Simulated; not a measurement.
# Ag2Tb2, PBE: a self-consistent calculation at fixed positions

Program: an electronic-structure code (development build), plane waves with its own PAW datasets. The cell is disordered. It was generated, and needn't be a real material.

## Input

Lengths are in Å, energies in eV and positions fractional. Keys for the starting density, mixing and convergence are left out.

```yaml
crystal:
  lattice:
    - [5.008841, -0.119261, -0.483773]
    - [-0.507903, 4.717998, -0.644142]
    - [0.648993, 0.130181, 3.991715]
  atoms:
    - { symbol: Ag, position: [0.43747, 0.95556, 0.853971] }
    - { symbol: Ag, position: [0.09444, 0.531133, 0.017395] }
    - { symbol: Tb, position: [0.564297, 0.43416, 0.351378] }
    - { symbol: Tb, position: [0.960176, 0.997515, 0.502837] }
kpoints:
  mp_grid: { grid: [4, 4, 5], shift: [0.5, 0.5, 0.0] }
magnetization:
  spin_polarized: false
scf:
  occupations: { method: fermi_dirac }
  lower_state_search: "off"
hamiltonian:
  pseudopotentials: { kind: paw }
  xc: pbe
basis:
  ecutwfc: 420
```

## Result

- Free energy: -35058.9700 eV per cell, -8764.7425 eV per atom (its zero depends on the PAW datasets)
- Energy extrapolated to zero smearing: -35058.1600 eV per cell
- Valence electrons: 76
- k-points at the start of the run: 40
- Spin: not polarised

Electrons near each atom are the smooth valence density's integral over a sphere (radii in Å: Ag 1.40, Tb 1.40). The spheres may overlap, only waves up to 11 Å⁻¹ are summed, and the values aren't ionic charges.

| Atom | Electrons |
|---|---|
| Ag 1 | 18.20 |
| Ag 2 | 18.18 |
| Tb 3 | 16.93 |
| Tb 4 | 16.93 |

Long-wave Fourier components of the smooth valence density, as the integral over the cell of the density times exp(-iG·r), in electrons:

| h k l | d, Å | Re | Im |
|---|---|---|---|
| 1 0 0 | 4.993 | -0.77 | -5.39 |
| 0 1 0 | 4.727 | 0.96 | 1.66 |
| 0 0 1 | 4.013 | 1.64 | -0.77 |
| 1 -1 0 | 3.637 | -5.40 | -2.69 |
| 1 1 0 | 3.259 | 4.34 | 4.54 |
| 0 1 -1 | 3.243 | -4.23 | -13.4 |
| 1 0 1 | 3.209 | 5.33 | -18.0 |
| 1 0 -1 | 3.053 | -8.36 | -14.1 |
| 0 1 1 | 2.903 | -16.1 | 26.3 |
| 1 -1 1 | 2.877 | -39.1 | -8.26 |
| 1 1 -1 | 2.586 | -35.5 | 15.0 |
| 1 -1 -1 | 2.544 | -26.1 | 18.4 |
| 2 0 0 | 2.497 | 27.3 | -4.80 |
| 1 1 1 | 2.478 | -21.9 | -12.8 |

This state isn't known to be the ground state. Spin polarisation was switched off, and a magnetic state may lie much lower.
